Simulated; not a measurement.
# SbPAg, PBE: a self-consistent calculation at fixed positions

Program: an electronic-structure code (development build), plane waves with its own PAW datasets. The cell is a known structure type with other elements put in, then strained and with its atoms displaced. It was generated, and needn't be a real material.

## Input

Lengths are in Å, energies in eV and positions fractional. Keys for the starting density, mixing and convergence are left out.

```yaml
crystal:
  lattice:
    - [-0.017966, 3.302824, 3.334062]
    - [3.357743, -0.024375, 3.34047]
    - [3.341524, 3.293014, -0.008156]
  atoms:
    - { symbol: Sb, position: [0.999511, 0.978115, 0.088067] }
    - { symbol: P, position: [0.267419, 0.257325, 0.285321] }
    - { symbol: Ag, position: [0.467972, 0.557266, 0.421469] }
kpoints:
  mp_grid: { grid: [5, 5, 5], shift: [0.0, 0.0, 0.5] }
magnetization:
  spin_polarized: false
scf:
  occupations: { method: fermi_dirac }
  lower_state_search: "off"
hamiltonian:
  pseudopotentials: { kind: paw }
  xc: pbe
basis:
  ecutwfc: 420
```

## Result

- Free energy: -14829.2717 eV per cell, -4943.0906 eV per atom (its zero depends on the PAW datasets)
- Energy extrapolated to zero smearing: -14829.2467 eV per cell
- Valence electrons: 39
- k-points at the start of the run: 63
- Spin: not polarised

Electrons near each atom are the smooth valence density's integral over a sphere (radii in Å: Sb 1.40, P 1.39, Ag 1.40). The spheres may overlap, only waves up to 11 Å⁻¹ are summed, and the values aren't ionic charges.

| Atom | Electrons |
|---|---|
| Sb 1 | 12.97 |
| P 2 | 4.31 |
| Ag 3 | 18.05 |

Long-wave Fourier components of the smooth valence density, as its integral over the cell times exp(-iG·r), in electrons:

| h k l | d, Å | Re | Im |
|---|---|---|---|
| 0 1 0 | 3.871 | -3.38 | 3.92 |
| 1 0 0 | 3.861 | -4.08 | -5.57 |
| 0 0 1 | 3.846 | -4.49 | -15.0 |
| 1 1 1 | 3.833 | -3.18 | -6.55 |
| 0 1 1 | 3.358 | 20.2 | -1.48 |
| 1 1 0 | 3.341 | 20.7 | -0.46 |
| 1 0 1 | 3.310 | 16.4 | 4.38 |
| 1 -1 0 | 2.370 | 16.5 | 4.48 |
| 1 0 -1 | 2.369 | 16.7 | 0.88 |
| 1 2 1 | 2.368 | 17.8 | -2.51 |
| 0 1 -1 | 2.357 | 12.9 | -3.08 |
| 2 1 1 | 2.346 | 15.8 | 2.07 |
| 1 1 2 | 2.345 | 11.4 | 1.32 |
| 0 2 1 | 2.028 | -2.47 | 0.59 |

This state isn't known to be the ground state.
